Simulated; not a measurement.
# Am2Cl2O2, HSE06: a self-consistent calculation at fixed positions

Program: an electronic-structure code (development build), plane waves with its own PAW datasets. The cell is a known structure type with other elements put in, at an estimated volume. It was generated, and needn't be a real material.

## Input

Lengths are in Å, energies in eV and positions fractional. Keys for the starting density, mixing and convergence are left out.

```yaml
crystal:
  lattice:
    - [3.888726, 0.0, 0.0]
    - [0.0, 3.888726, 0.0]
    - [0.0, 0.0, 7.464948]
  atoms:
    - { symbol: Am, position: [0.0, 0.5, 0.1789], spin: 6.0 }
    - { symbol: Am, position: [0.5, 0.0, 0.8211], spin: -6.0 }
    - { symbol: Cl, position: [0.0, 0.5, 0.6183] }
    - { symbol: Cl, position: [0.5, 0.0, 0.3817] }
    - { symbol: O, position: [0.0, 0.0, 0.0] }
    - { symbol: O, position: [0.5, 0.5, 0.0] }
kpoints:
  mp_grid: { grid: [5, 5, 3], shift: [0, 0, 0] }
magnetization:
  spin_polarized: true
scf:
  occupations: { method: fermi_dirac }
hamiltonian:
  pseudopotentials: { kind: paw }
  xc: hse06
basis:
  ecutwfc: 420
```

## Result

- Free energy: -34532.5440 eV per cell, -5755.4240 eV per atom (its zero depends on the PAW datasets)
- Energy extrapolated to zero smearing: -34532.5440 eV per cell
- Valence electrons: 60
- k-points at the start of the run: 12
- Spin: collinear
- Total spin moment of the cell: about 0.0 μB

Electrons near each atom are the smooth valence density's integral over a sphere (radii in Å: Am 1.40, Cl 1.28, O 0.95). The spheres may overlap, only waves up to 11 Å⁻¹ are summed, and the values aren't ionic charges. The spin moments are the program's own, from other spheres that don't overlap.

| Atom | Electrons | Spin moment, μB |
|---|---|---|
| Am 1 | 14.25 | 5.46 |
| Am 2 | 14.25 | -5.46 |
| Cl 3 | 6.26 | 0.00 |
| Cl 4 | 6.26 | 0.00 |
| O 5 | 5.75 | 0.00 |
| O 6 | 5.75 | 0.00 |

Long-wave Fourier components of the smooth valence density, as the integral over the cell of the density times exp(-iG·r), in electrons:

| h k l | d, Å | Re | Im |
|---|---|---|---|
| 0 0 1 | 7.465 | 15.2 | 0.00 |
| 0 0 2 | 3.732 | -2.13 | 0.00 |
| 0 1 1 | 3.449 | 0.00 | 12.1 |
| 0 1 -1 | 3.449 | 0.00 | -12.1 |
| 1 0 1 | 3.449 | 0.00 | -12.1 |
| 1 0 -1 | 3.449 | 0.00 | 12.1 |
| 1 1 0 | 2.750 | -13.2 | 0.00 |
| 1 -1 0 | 2.750 | -13.2 | 0.00 |
| 0 1 2 | 2.693 | 0.00 | 17.8 |
| 0 1 -2 | 2.693 | 0.00 | -17.8 |
| 1 0 2 | 2.693 | 0.00 | -17.8 |
| 1 0 -2 | 2.693 | 0.00 | 17.8 |
| 1 1 1 | 2.580 | 6.03 | 0.00 |
| 1 1 -1 | 2.580 | 6.03 | 0.00 |

This state isn't known to be the ground state. An open f shell has many self-consistent states, and a run often ends in a higher one.
